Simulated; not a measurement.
# Mg2O2Re2, CAM-B3LYP: a self-consistent calculation at fixed positions

Program: an electronic-structure code (development build), plane waves with its own PAW datasets. The cell is a known structure type with other elements put in, at an estimated volume. It was generated, and needn't be a real material.

## Input

Lengths are in Å, energies in eV and positions fractional. Keys for the starting density, mixing and convergence are left out.

```yaml
crystal:
  lattice:
    - [3.22493078, 0.0, 0.0]
    - [0.0, 3.22493078, 0.0]
    - [0.0, 0.0, 7.31553498]
  atoms:
    - { symbol: Mg, position: [0.0, 0.5, 0.13] }
    - { symbol: Mg, position: [0.5, 0.0, 0.87] }
    - { symbol: O, position: [0.0, 0.0, 0.0] }
    - { symbol: O, position: [0.5, 0.5, 0.0] }
    - { symbol: Re, position: [0.0, 0.5, 0.67], spin: 2.0 }
    - { symbol: Re, position: [0.5, 0.0, 0.33], spin: 2.0 }
kpoints:
  mp_grid: { grid: [6, 6, 3], shift: [0, 0, 0] }
magnetization:
  spin_polarized: true
scf:
  occupations: { method: fermi_dirac }
hamiltonian:
  pseudopotentials: { kind: paw }
  xc: cam_b3lyp
basis:
  ecutwfc: 420
```

## Result

- Free energy: -26774.1354 eV per cell, -4462.3559 eV per atom (its zero depends on the PAW datasets)
- Energy extrapolated to zero smearing: -26774.1333 eV per cell
- Valence electrons: 62
- k-points at the start of the run: 20
- Spin: collinear
- Total spin moment of the cell: about -0.1 μB

Electrons near each atom are the smooth valence density's integral over a sphere (radii in Å: Mg 1.40, O 0.95, Re 1.40). The spheres may overlap, only waves up to 11 Å⁻¹ are summed, and the values aren't ionic charges. The spin moments are the program's own, from other spheres that don't overlap.

| Atom | Electrons | Spin moment, μB |
|---|---|---|
| Mg 1 | 10.93 | 0.00 |
| Mg 2 | 10.95 | 0.00 |
| O 3 | 5.90 | 0.08 |
| O 4 | 5.90 | 0.08 |
| Re 5 | 13.21 | 2.46 |
| Re 6 | 13.21 | -2.65 |

Long-wave Fourier components of the smooth valence density, as its integral over the cell times exp(-iG·r), in electrons:

| h k l | d, Å | Re | Im |
|---|---|---|---|
| 0 0 1 | 7.316 | 11.4 | 0.03 |
| 0 0 2 | 3.658 | -1.15 | -0.05 |
| 0 1 0 | 3.225 | 0.04 | 0.00 |
| 1 0 0 | 3.225 | -0.04 | 0.00 |
| 0 1 1 | 2.951 | 0.00 | -3.61 |
| 0 1 -1 | 2.951 | 0.00 | 3.61 |
| 1 0 1 | 2.951 | 0.00 | 3.61 |
| 1 0 -1 | 2.951 | 0.00 | -3.61 |
| 0 0 3 | 2.438 | 11.0 | -0.03 |
| 0 1 2 | 2.419 | -0.01 | 23.5 |
| 0 1 -2 | 2.419 | -0.01 | -23.5 |
| 1 0 2 | 2.419 | 0.01 | -23.5 |
| 1 0 -2 | 2.419 | 0.01 | 23.5 |
| 1 1 0 | 2.280 | -16.4 | 0.00 |

This state isn't known to be the ground state.
